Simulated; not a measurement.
# Li3Cl, a composed functional: a self-consistent calculation at fixed positions

Program: an electronic-structure code (development build), plane waves with its own PAW datasets. The cell is a known structure type with other elements put in, then strained and with its atoms displaced. It was generated, and needn't be a real material.

## Input

Lengths are in Å, energies in eV and positions fractional. Keys for the starting density, mixing and convergence are left out.

```yaml
crystal:
  lattice:
    - [-0.01425, 3.216516, 3.227617]
    - [3.232993, -0.004868, 3.218235]
    - [3.234199, 3.20834, -0.006073]
  atoms:
    - { symbol: Li, position: [0.244713, 0.158984, 0.320929] }
    - { symbol: Li, position: [0.717224, 0.796576, 0.773911] }
    - { symbol: Cl, position: [0.071214, 0.949013, 0.077919] }
    - { symbol: Li, position: [0.564693, 0.45265, 0.485969] }
kpoints:
  mp_grid: { grid: [5, 5, 5], shift: [0.0, 0.5, 0.0] }
magnetization:
  spin_polarized: false
scf:
  occupations: { method: gaussian, width: 0.0478 }
  lower_state_search: "off"
hamiltonian:
  pseudopotentials: { kind: paw }
  xc: { exchange: r2scan, correlation: pbesol }
basis:
  ecutwfc: 500
```

## Result

- Free energy: -1704.2109 eV per cell, -426.0527 eV per atom (its zero depends on the PAW datasets)
- Energy extrapolated to zero smearing: -1704.2109 eV per cell
- Valence electrons: 16
- k-points at the start of the run: 63
- Spin: not polarised

Electrons near each atom are the smooth valence density's integral over a sphere (radii in Å: Li 1.40, Cl 1.28). The spheres may overlap, only waves up to 11 Å⁻¹ are summed, and the values aren't ionic charges.

| Atom | Electrons |
|---|---|
| Li 1 | 2.66 |
| Li 2 | 2.62 |
| Cl 3 | 6.22 |
| Li 4 | 2.59 |

Long-wave Fourier components of the smooth valence density, as its integral over the cell times exp(-iG·r), in electrons:

| h k l | d, Å | Re | Im |
|---|---|---|---|
| 1 0 0 | 3.739 | 1.78 | -1.13 |
| 0 0 1 | 3.726 | 1.35 | -1.99 |
| 0 1 0 | 3.724 | 4.00 | 1.03 |
| 1 1 1 | 3.717 | 0.81 | -2.34 |
| 0 1 1 | 3.241 | 2.07 | 0.48 |
| 1 1 0 | 3.226 | 2.35 | -1.67 |
| 1 0 1 | 3.215 | 0.34 | -3.22 |
| 1 0 -1 | 2.292 | 6.35 | 0.63 |
| 1 -1 0 | 2.287 | 5.42 | -2.49 |
| 1 2 1 | 2.281 | 5.99 | 0.07 |
| 2 1 1 | 2.278 | 5.49 | -2.20 |
| 1 1 2 | 2.278 | 5.40 | -2.79 |
| 0 1 -1 | 2.276 | 5.33 | 2.94 |
| 1 -1 -1 | 1.957 | 1.20 | 0.97 |

This state isn't known to be the ground state.
